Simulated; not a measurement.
# S2NaCs2, PBE: a self-consistent calculation at fixed positions

Program: an electronic-structure code (development build), plane waves with its own PAW datasets. The cell is a crystal's, with a point defect. It was generated, and needn't be a real material.

## Input

Lengths are in Å, energies in eV and positions fractional. Keys for the starting density, mixing and convergence are left out.

```yaml
crystal:
  lattice:
    - [4.786554, -0.14845, 0.101519]
    - [-0.14845, 4.698369, 0.017854]
    - [0.165429, 0.029093, 7.478134]
  atoms:
    - { symbol: S, position: [0.276229, 0.253432, 0.184398] }
    - { symbol: S, position: [0.773106, 0.778908, 0.77735] }
    - { symbol: Na, position: [0.289232, 0.724401, 0.981732] }
    - { symbol: Cs, position: [0.230194, 0.264588, 0.650499] }
    - { symbol: Cs, position: [0.74026, 0.734837, 0.34842] }
kpoints:
  mp_grid: { grid: [4, 4, 3], shift: [0.0, 0.0, 0.0] }
magnetization:
  spin_polarized: false
scf:
  occupations: { method: fermi_dirac }
  lower_state_search: "off"
hamiltonian:
  pseudopotentials: { kind: paw }
  xc: pbe
basis:
  ecutwfc: 420
```

## Result

- Free energy: -14635.6418 eV per cell, -2927.1284 eV per atom (its zero depends on the PAW datasets)
- Energy extrapolated to zero smearing: -14635.5314 eV per cell
- Valence electrons: 39
- k-points at the start of the run: 26
- Spin: not polarised

Electrons near each atom are the smooth valence density's integral over a sphere (radii in Å: S 1.32, Na 1.40, Cs 1.40). The spheres may overlap, only waves up to 11 Å⁻¹ are summed, and the values aren't ionic charges.

| Atom | Electrons |
|---|---|
| S 1 | 5.15 |
| S 2 | 5.19 |
| Na 3 | 8.32 |
| Cs 4 | 6.71 |
| Cs 5 | 6.71 |

Long-wave Fourier components of the smooth valence density, as its integral over the cell times exp(-iG·r), in electrons:

| h k l | d, Å | Re | Im |
|---|---|---|---|
| 0 0 1 | 7.473 | 3.00 | 1.31 |
| 1 0 0 | 4.776 | -1.63 | -7.37 |
| 0 1 0 | 4.691 | -1.54 | 7.46 |
| 1 0 1 | 4.106 | -1.17 | -6.30 |
| 0 1 1 | 3.991 | -1.31 | 6.93 |
| 0 1 -1 | 3.956 | 0.18 | 5.61 |
| 1 0 -1 | 3.947 | -2.99 | -9.51 |
| 0 0 2 | 3.736 | -1.74 | 0.14 |
| 1 -1 0 | 3.457 | 7.81 | 3.13 |
| 1 1 0 | 3.246 | -5.94 | 0.33 |
| 1 -1 1 | 3.167 | -9.94 | 1.62 |
| 1 -1 -1 | 3.109 | -6.97 | 2.75 |
| 1 1 1 | 3.018 | 8.09 | 0.75 |
| 1 0 2 | 3.007 | -8.66 | -7.46 |

This state isn't known to be the ground state.
